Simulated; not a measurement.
# SrMnO6C2, r2SCAN +U: a self-consistent calculation at fixed positions

Program: an electronic-structure code (development build), plane waves with its own PAW datasets. The cell is a known structure type with other elements put in, at an estimated volume. It was generated, and needn't be a real material.

## Input

Lengths are in Å, energies in eV and positions fractional. Keys for the starting density, mixing and convergence are left out.

```yaml
crystal:
  lattice:
    - [2.4735145, 4.2842453, 0.0]
    - [-2.4735145, 4.2842453, 0.0]
    - [0.0, -2.85616387, 5.51382927]
  atoms:
    - { symbol: Sr, position: [0.5, 0.5, 0.5] }
    - { symbol: Mn, position: [0.0, 0.0, 0.0] }
    - { symbol: O, position: [0.11145, 0.11147, 0.77328] }
    - { symbol: O, position: [0.55036, 0.11145, 0.77328] }
    - { symbol: O, position: [0.11147, 0.55036, 0.77328] }
    - { symbol: O, position: [0.44964, 0.88853, 0.22672] }
    - { symbol: O, position: [0.88853, 0.88855, 0.22672] }
    - { symbol: O, position: [0.88855, 0.44964, 0.22672] }
    - { symbol: C, position: [0.2606, 0.2606, 0.7818] }
    - { symbol: C, position: [0.7394, 0.7394, 0.2182] }
kpoints:
  mp_grid: { grid: [4, 4, 3], shift: [0.5, 0.5, 0.0] }
magnetization:
  spin_polarized: false
scf:
  occupations: { method: fermi_dirac }
  lower_state_search: "off"
hamiltonian:
  pseudopotentials: { kind: paw }
  xc: r2scan
  hubbard:
    projectors: atomic
    sites: [{ species: Mn, l: d, u: 4.6, j: 0.83 }]
basis:
  ecutwfc: 500
```

## Result

- Free energy: -11372.6476 eV per cell, -1137.2648 eV per atom (its zero depends on the PAW datasets)
- Energy extrapolated to zero smearing: -11372.5644 eV per cell
- Valence electrons: 69
- k-points at the start of the run: 16
- Spin: not polarised

Electrons near each atom are the smooth valence density's integral over a sphere (radii in Å: Sr 1.40, Mn 1.40, O 0.95, C 1.06). The spheres may overlap, only waves up to 11 Å⁻¹ are summed, and the values aren't ionic charges.

| Atom | Electrons |
|---|---|
| Sr 1 | 7.89 |
| Mn 2 | 14.79 |
| O 3 | 6.06 |
| O 4 | 6.06 |
| O 5 | 6.06 |
| O 6 | 6.06 |
| O 7 | 6.06 |
| O 8 | 6.06 |
| C 9 | 6.37 |
| C 10 | 6.37 |

Eigenvalues of the Hubbard occupation matrices (for one spin):

- Mn 2 3d: 0.20 0.20 0.81 0.81 0.99

Long-wave Fourier components of the smooth valence density, as the integral over the cell of the density times exp(-iG·r), in electrons:

| h k l | d, Å | Re | Im |
|---|---|---|---|
| 0 0 1 | 5.514 | 11.8 | 0.00 |
| 0 1 0 | 4.147 | 11.6 | 0.00 |
| 1 0 0 | 4.147 | 11.6 | 0.00 |
| 1 1 -1 | 4.147 | 11.6 | 0.00 |
| 0 1 -1 | 3.804 | 3.65 | 0.00 |
| 1 0 -1 | 3.804 | 3.65 | 0.00 |
| 1 1 0 | 3.804 | 3.65 | 0.00 |
| 0 1 1 | 2.975 | 28.1 | 0.00 |
| 1 0 1 | 2.975 | 28.1 | 0.00 |
| 1 1 -2 | 2.975 | 28.1 | 0.00 |
| 0 0 2 | 2.757 | -13.9 | 0.00 |
| 0 1 -2 | 2.619 | -2.30 | 0.00 |
| 1 0 -2 | 2.619 | -2.30 | 0.00 |
| 1 1 1 | 2.619 | -2.30 | 0.00 |

A later search on this cell and these settings reached a state 16 meV per atom lower, so the state above isn't the ground state. Spin polarisation was switched off, and a magnetic state may lie much lower.
